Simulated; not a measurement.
# Au2Pb4, PBE: a self-consistent calculation at fixed positions

Program: an electronic-structure code (development build), plane waves with its own PAW datasets. The cell is a known structure type with other elements put in, at an estimated volume. It was generated, and needn't be a real material.

## Input

Lengths are in Å, energies in eV and positions fractional. Keys for the starting density, mixing and convergence are left out.

```yaml
crystal:
  lattice:
    - [-3.482407, 3.482407, 2.964484]
    - [3.482407, -3.482407, 2.964484]
    - [3.482407, 3.482407, -2.964484]
  atoms:
    - { symbol: Au, position: [0.25, 0.25, 0.0] }
    - { symbol: Au, position: [0.75, 0.75, 0.0] }
    - { symbol: Pb, position: [0.6636, 0.1636, 0.8272] }
    - { symbol: Pb, position: [0.1636, 0.3364, 0.5] }
    - { symbol: Pb, position: [0.3364, 0.8364, 0.1728] }
    - { symbol: Pb, position: [0.8364, 0.6636, 0.5] }
kpoints:
  mp_grid: { grid: [4, 4, 4], shift: [0.5, 0.5, 0.5] }
magnetization:
  spin_polarized: false
scf:
  occupations: { method: gaussian, width: 0.026 }
  lower_state_search: "off"
hamiltonian:
  pseudopotentials: { kind: paw }
  xc: pbe
basis:
  ecutwfc: 420
```

## Result

- Free energy: -73924.1976 eV per cell, -12320.6996 eV per atom (its zero depends on the PAW datasets)
- Energy extrapolated to zero smearing: -73924.1958 eV per cell
- Valence electrons: 94
- k-points at the start of the run: 11
- Spin: not polarised

Electrons near each atom are the smooth valence density's integral over a sphere (radii in Å: Au 1.40, Pb 1.40). The spheres may overlap, only waves up to 11 Å⁻¹ are summed, and the values aren't ionic charges.

| Atom | Electrons |
|---|---|
| Au 1 | 17.90 |
| Au 2 | 17.90 |
| Pb 3 | 12.03 |
| Pb 4 | 12.03 |
| Pb 5 | 12.03 |
| Pb 6 | 12.03 |

Long-wave Fourier components of the smooth valence density, as its integral over the cell times exp(-iG·r), in electrons:

| h k l | d, Å | Re | Im |
|---|---|---|---|
| 0 0 1 | 4.925 | 19.9 | 0.00 |
| 1 -1 0 | 4.925 | 19.9 | 0.00 |
| 1 -1 -1 | 3.482 | 10.3 | 0.00 |
| 1 -1 1 | 3.482 | 10.3 | 0.00 |
| 1 1 -1 | 2.965 | 6.33 | 0.00 |
| 0 1 1 | 2.757 | 20.6 | 0.00 |
| 1 -2 0 | 2.757 | -20.6 | 0.00 |
| 1 -2 1 | 2.757 | 20.6 | 0.00 |
| 2 -1 -1 | 2.757 | -20.6 | 0.00 |
| 0 1 -2 | 2.757 | -20.6 | 0.00 |
| 1 0 1 | 2.757 | -20.6 | 0.00 |
| 1 0 -2 | 2.757 | 20.6 | 0.00 |
| 2 -1 0 | 2.757 | 20.6 | 0.00 |
| 0 2 -1 | 2.540 | -26.3 | 0.00 |

This state isn't known to be the ground state.
